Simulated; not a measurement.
# InSiTe3, a composed functional: a self-consistent calculation at fixed positions

Program: an electronic-structure code (development build), plane waves with its own PAW datasets. The cell is disordered. It was generated, and needn't be a real material.

## Input

Lengths are in Å, energies in eV and positions fractional. Keys for the starting density, mixing and convergence are left out.

```yaml
crystal:
  lattice:
    - [6.145776, -1.146086, -0.824586]
    - [-0.09246, 8.088516, 1.504338]
    - [-0.976695, 1.129589, 6.615649]
  atoms:
    - { symbol: In, position: [0.781821, 0.535321, 0.483764] }
    - { symbol: Si, position: [0.192082, 0.245914, 0.470418] }
    - { symbol: Te, position: [0.649668, 0.959476, 0.593232] }
    - { symbol: Te, position: [0.372943, 0.455449, 0.931146] }
    - { symbol: Te, position: [0.160342, 0.912204, 0.095195] }
kpoints:
  mp_grid: { grid: [3, 3, 3], shift: [0.5, 0.5, 0.0] }
magnetization:
  spin_polarized: false
scf:
  occupations: { method: fermi_dirac }
  lower_state_search: "off"
hamiltonian:
  pseudopotentials: { kind: paw }
  xc:
    exchange: { pbe: { weight: 1.0, kappa: 0.93, mu: 0.1591 } }
    correlation: lyp
basis:
  ecutwfc: 420
```

## Result

- Free energy: -26933.4115 eV per cell, -5386.6823 eV per atom (its zero depends on the PAW datasets)
- Energy extrapolated to zero smearing: -26933.3004 eV per cell
- Valence electrons: 65
- k-points at the start of the run: 14
- Spin: not polarised

Electrons near each atom are the smooth valence density's integral over a sphere (radii in Å: In 1.40, Si 1.40, Te 1.40). The spheres may overlap, only waves up to 11 Å⁻¹ are summed, and the values aren't ionic charges.

| Atom | Electrons |
|---|---|
| In 1 | 11.15 |
| Si 2 | 2.40 |
| Te 3 | 13.80 |
| Te 4 | 13.84 |
| Te 5 | 13.81 |

Long-wave Fourier components of the smooth valence density, as the integral over the cell of the density times exp(-iG·r), in electrons:

| h k l | d, Å | Re | Im |
|---|---|---|---|
| 0 1 0 | 7.667 | 1.30 | 6.68 |
| 0 0 1 | 6.175 | -1.03 | 4.05 |
| 1 0 0 | 5.973 | -7.24 | -2.19 |
| 0 1 1 | 5.721 | 0.57 | -3.89 |
| 1 -1 0 | 5.023 | 8.97 | -3.94 |
| 1 -1 -1 | 5.007 | 29.3 | -6.92 |
| 1 0 -1 | 4.940 | 8.28 | -21.6 |
| 1 1 0 | 4.452 | 1.51 | 3.61 |
| 0 1 -1 | 4.229 | -5.59 | 2.65 |
| 1 0 1 | 3.848 | -5.27 | -40.5 |
| 0 2 0 | 3.833 | 30.8 | 17.5 |
| 0 2 1 | 3.810 | -2.08 | 19.0 |
| 1 -2 -1 | 3.706 | -1.64 | -27.2 |
| 1 1 -1 | 3.625 | 35.6 | 14.7 |

This state isn't known to be the ground state.
